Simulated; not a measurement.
# C2OH4F, PBE0: a self-consistent calculation at fixed positions

Program: an electronic-structure code (development build), plane waves with its own PAW datasets. The system is an isolated atom, molecule or cluster in a periodic box.

## Input

Lengths are in Å, energies in eV and positions fractional. Keys for the starting density, mixing and convergence are left out.

```yaml
crystal:
  lattice:
    - [11.838387, 0.0, 0.0]
    - [0.0, 13.16487, 0.0]
    - [0.0, 0.0, 11.263338]
  atoms:
    - { symbol: C, position: [0.526185511, 0.452415953, 0.440275931], spin: 1.0 }
    - { symbol: O, position: [0.433310459, 0.502761468, 0.486127815] }
    - { symbol: C, position: [0.471896151, 0.601037103, 0.522654495] }
    - { symbol: H, position: [0.601907387, 0.463026305, 0.485303973] }
    - { symbol: F, position: [0.505849349, 0.355807825, 0.41545123] }
    - { symbol: H, position: [0.398092613, 0.643503488, 0.56291906] }
    - { symbol: H, position: [0.501891074, 0.644192175, 0.442207044] }
    - { symbol: H, position: [0.533955581, 0.600358383, 0.58454877] }
kpoints:
  mp_grid: { grid: [1, 1, 1], shift: [0, 0, 0] }
magnetization:
  spin_polarized: true
scf:
  occupations: { method: fermi_dirac }
hamiltonian:
  pseudopotentials: { kind: paw }
  xc: pbe0
basis:
  ecutwfc: 420
```

## Result

- Free energy: -1938.3670 eV per cell, -242.2959 eV per atom (its zero depends on the PAW datasets)
- Valence electrons: 25
- k-points at the start of the run: 1
- Spin: collinear
- Total spin moment of the cell: about 1.0 μB

Electrons near each atom are the smooth valence density's integral over a sphere (radii in Å: C 1.06, O 0.95, H 0.66, F 0.96). The spheres may overlap, only waves up to 11 Å⁻¹ are summed, and the values aren't ionic charges. The spin moments are the program's own, from other spheres that don't overlap.

| Atom | Electrons | Spin moment, μB |
|---|---|---|
| C 1 | 5.00 | 0.15 |
| O 2 | 5.98 | 0.09 |
| C 3 | 4.75 | 0.00 |
| H 4 | 0.95 | 0.01 |
| F 5 | 6.88 | 0.06 |
| H 6 | 0.83 | 0.00 |
| H 7 | 0.84 | 0.00 |
| H 8 | 0.99 | 0.00 |

Long-wave Fourier components of the smooth valence density, as its integral over the cell times exp(-iG·r), in electrons:

| h k l | d, Å | Re | Im |
|---|---|---|---|
| 0 1 0 | 13.165 | -19.9 | -2.44 |
| 1 0 0 | 11.838 | -23.3 | -2.08 |
| 0 0 1 | 11.263 | -22.7 | -4.53 |
| 1 1 0 | 8.803 | 19.7 | 4.43 |
| 1 -1 0 | 8.803 | 17.2 | -0.67 |
| 0 1 1 | 8.559 | 14.5 | 5.03 |
| 0 1 -1 | 8.559 | 22.0 | -1.45 |
| 1 0 1 | 8.160 | 21.5 | 6.49 |
| 1 0 -1 | 8.160 | 20.7 | -2.34 |
| 1 1 1 | 6.936 | -14.7 | -6.93 |
| 1 1 -1 | 6.936 | -21.3 | -0.63 |
| 1 -1 1 | 6.936 | -19.6 | -3.09 |
| 1 -1 -1 | 6.936 | -11.9 | 3.11 |
| 0 2 0 | 6.582 | 8.65 | 2.69 |

This state isn't known to be the ground state.
